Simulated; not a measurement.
# ClHGeGa, r2SCAN: a self-consistent calculation at fixed positions

Program: an electronic-structure code (development build), plane waves with its own PAW datasets. The cell is a known structure type with other elements put in, at an estimated volume. It was generated, and needn't be a real material.

## Input

Lengths are in Å, energies in eV and positions fractional. Keys for the starting density, mixing and convergence are left out.

```yaml
crystal:
  lattice:
    - [4.128797, 0.0, 0.0]
    - [-2.064399, 3.575645, 0.0]
    - [0.0, 0.0, 5.0587]
  atoms:
    - { symbol: Cl, position: [0.0, 0.0, 0.0] }
    - { symbol: H, position: [0.6667, 0.3333, 0.8759] }
    - { symbol: Ge, position: [0.3333, 0.6667, 0.4555] }
    - { symbol: Ga, position: [0.6667, 0.3333, 0.5423] }
kpoints:
  mp_grid: { grid: [5, 5, 4], shift: [0.0, 0.0, 0.5] }
magnetization:
  spin_polarized: false
scf:
  occupations: { method: gaussian, width: 0.0867 }
  lower_state_search: "off"
hamiltonian:
  pseudopotentials: { kind: paw }
  xc: r2scan
basis:
  ecutwfc: 500
```

## Result

- Free energy: -9191.2783 eV per cell, -2297.8196 eV per atom (its zero depends on the PAW datasets)
- Energy extrapolated to zero smearing: -9191.2741 eV per cell
- Valence electrons: 35
- k-points at the start of the run: 30
- Spin: not polarised

Electrons near each atom are the smooth valence density's integral over a sphere (radii in Å: Cl 1.28, H 0.66, Ge 1.40, Ga 1.40). The spheres may overlap, only waves up to 11 Å⁻¹ are summed, and the values aren't ionic charges.

| Atom | Electrons |
|---|---|
| Cl 1 | 6.08 |
| H 2 | 0.57 |
| Ge 3 | 12.80 |
| Ga 4 | 12.27 |

Long-wave Fourier components of the smooth valence density, as its integral over the cell times exp(-iG·r), in electrons:

| h k l | d, Å | Re | Im |
|---|---|---|---|
| 0 0 1 | 5.059 | -16.1 | 0.26 |
| 0 1 0 | 3.576 | -6.17 | -0.18 |
| 1 0 0 | 3.576 | -6.17 | 0.18 |
| 1 -1 0 | 3.576 | -6.18 | -0.18 |
| 0 1 1 | 2.920 | 16.7 | -0.93 |
| 0 1 -1 | 2.920 | 7.32 | -0.66 |
| 1 0 1 | 2.920 | 7.32 | 0.66 |
| 1 0 -1 | 2.920 | 16.7 | 0.93 |
| 1 -1 1 | 2.920 | 16.7 | -0.93 |
| 1 -1 -1 | 2.920 | 7.33 | -0.66 |
| 0 0 2 | 2.529 | 17.3 | 1.12 |
| 0 1 2 | 2.065 | -11.1 | -0.04 |
| 0 1 -2 | 2.065 | 1.41 | 0.81 |
| 1 0 2 | 2.065 | 1.41 | -0.81 |

This state isn't known to be the ground state.
